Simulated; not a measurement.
# N2Ag2O2C2, r2SCAN: a self-consistent calculation at fixed positions

Program: an electronic-structure code (development build), plane waves with its own PAW datasets. The cell matches entry 2310529 of the Crystallography Open Database, at 0.970 times its volume per atom.

## Input

Lengths are in Å, energies in eV and positions fractional. Keys for the starting density, mixing and convergence are left out.

```yaml
crystal:
  lattice:
    - [5.418037, 0.0, 0.0]
    - [0.0, 6.308009, 0.0]
    - [0.0, 0.0, 3.381695]
  atoms:
    - { symbol: "N", position: [0.7865, 0.25, 0.2211] }
    - { symbol: "N", position: [0.2135, 0.75, 0.7789] }
    - { symbol: Ag, position: [0.0, 0.0, 0.0] }
    - { symbol: Ag, position: [0.0, 0.5, 0.0] }
    - { symbol: O, position: [0.3772, 0.25, 0.4415] }
    - { symbol: O, position: [0.6228, 0.75, 0.5585] }
    - { symbol: C, position: [0.5792, 0.25, 0.3259] }
    - { symbol: C, position: [0.4208, 0.75, 0.6741] }
kpoints:
  mp_grid: { grid: [4, 3, 5], shift: [0.0, 0.0, 0.0] }
magnetization:
  spin_polarized: false
scf:
  occupations: { method: methfessel_paxton, width: 0.0116 }
  lower_state_search: "off"
hamiltonian:
  pseudopotentials: { kind: paw }
  xc: r2scan
basis:
  ecutwfc: 500
```

## Result

- Free energy: -17614.9420 eV per cell, -2201.8678 eV per atom (its zero depends on the PAW datasets)
- Energy extrapolated to zero smearing: -17614.9420 eV per cell
- Valence electrons: 68
- k-points at the start of the run: 22
- Spin: not polarised

Electrons near each atom are the smooth valence density's integral over a sphere (radii in Å: N 1.02, Ag 1.40, O 0.95, C 1.06). The spheres may overlap, only waves up to 11 Å⁻¹ are summed, and the values aren't ionic charges.

| Atom | Electrons |
|---|---|
| N 1 | 5.50 |
| N 2 | 5.50 |
| Ag 3 | 18.08 |
| Ag 4 | 18.08 |
| O 5 | 6.06 |
| O 6 | 6.06 |
| C 7 | 5.82 |
| C 8 | 5.82 |

Long-wave Fourier components of the smooth valence density, as its integral over the cell times exp(-iG·r), in electrons:

| h k l | d, Å | Re | Im |
|---|---|---|---|
| 1 0 0 | 5.418 | 21.7 | 0.00 |
| 1 1 0 | 4.110 | 3.49 | 0.00 |
| 1 -1 0 | 4.110 | -3.49 | 0.00 |
| 0 0 1 | 3.382 | 17.6 | 0.00 |
| 0 2 0 | 3.154 | 5.44 | 0.00 |
| 0 1 1 | 2.980 | -13.6 | 0.00 |
| 0 1 -1 | 2.980 | 13.6 | 0.00 |
| 1 0 1 | 2.869 | 38.0 | 0.00 |
| 1 0 -1 | 2.869 | 26.2 | 0.00 |
| 1 2 0 | 2.726 | 31.4 | 0.00 |
| 1 -2 0 | 2.726 | 31.4 | 0.00 |
| 2 0 0 | 2.709 | 19.8 | 0.00 |
| 1 1 1 | 2.611 | 8.98 | 0.00 |
| 1 1 -1 | 2.611 | 1.99 | 0.00 |

This state isn't known to be the ground state.
